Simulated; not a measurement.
# SrPt3Al2, r2SCAN: a self-consistent calculation at fixed positions

Program: an electronic-structure code (development build), plane waves with its own PAW datasets. The cell is strained, with displaced atoms. It was generated, and needn't be a real material.

## Input

Lengths are in Å, energies in eV and positions fractional. Keys for the starting density, mixing and convergence are left out.

```yaml
crystal:
  lattice:
    - [5.811148, 0.005684, 0.038995]
    - [-2.900651, 4.929673, -0.064336]
    - [0.026813, -0.035601, 3.936243]
  atoms:
    - { symbol: Sr, position: [0.020403, 0.968205, 0.05455] }
    - { symbol: Pt, position: [0.489876, 0.019462, 0.468264] }
    - { symbol: Pt, position: [0.537765, 0.522158, 0.517759] }
    - { symbol: Pt, position: [0.005227, 0.449774, 0.567258] }
    - { symbol: Al, position: [0.709497, 0.384377, 0.062781] }
    - { symbol: Al, position: [0.280785, 0.655919, 0.025206] }
kpoints:
  mp_grid: { grid: [4, 4, 5], shift: [0.5, 0.5, 0.0] }
magnetization:
  spin_polarized: false
scf:
  occupations: { method: fermi_dirac }
  lower_state_search: "off"
hamiltonian:
  pseudopotentials: { kind: paw }
  xc: r2scan
basis:
  ecutwfc: 500
```

## Result

- Free energy: -42251.2430 eV per cell, -7041.8738 eV per atom (its zero depends on the PAW datasets)
- Energy extrapolated to zero smearing: -42251.2068 eV per cell
- Valence electrons: 70
- k-points at the start of the run: 40
- Spin: not polarised

Electrons near each atom are the smooth valence density's integral over a sphere (radii in Å: Sr 1.40, Pt 1.40, Al 1.40). The spheres may overlap, only waves up to 11 Å⁻¹ are summed, and the values aren't ionic charges.

| Atom | Electrons |
|---|---|
| Sr 1 | 8.10 |
| Pt 2 | 17.10 |
| Pt 3 | 17.07 |
| Pt 4 | 17.23 |
| Al 5 | 2.66 |
| Al 6 | 2.53 |

Long-wave Fourier components of the smooth valence density, as its integral over the cell times exp(-iG·r), in electrons:

| h k l | d, Å | Re | Im |
|---|---|---|---|
| 1 0 0 | 5.011 | -8.12 | 1.13 |
| 1 -1 0 | 5.002 | -8.98 | -1.77 |
| 0 1 0 | 4.932 | -9.22 | -2.66 |
| 0 0 1 | 3.936 | -30.6 | 1.57 |
| 1 -1 1 | 3.125 | 10.4 | -4.14 |
| 0 1 -1 | 3.104 | 12.3 | 13.2 |
| 1 0 1 | 3.099 | 15.5 | 2.03 |
| 1 0 -1 | 3.091 | 16.1 | -6.40 |
| 1 -1 -1 | 3.062 | 15.3 | 0.40 |
| 0 1 1 | 3.049 | 14.6 | -5.24 |
| 2 -1 0 | 2.905 | -4.94 | 8.35 |
| 1 1 0 | 2.864 | -5.85 | -5.89 |
| 1 -2 0 | 2.859 | -7.72 | -11.8 |
| 2 0 0 | 2.506 | 28.9 | -4.53 |

This state isn't known to be the ground state.
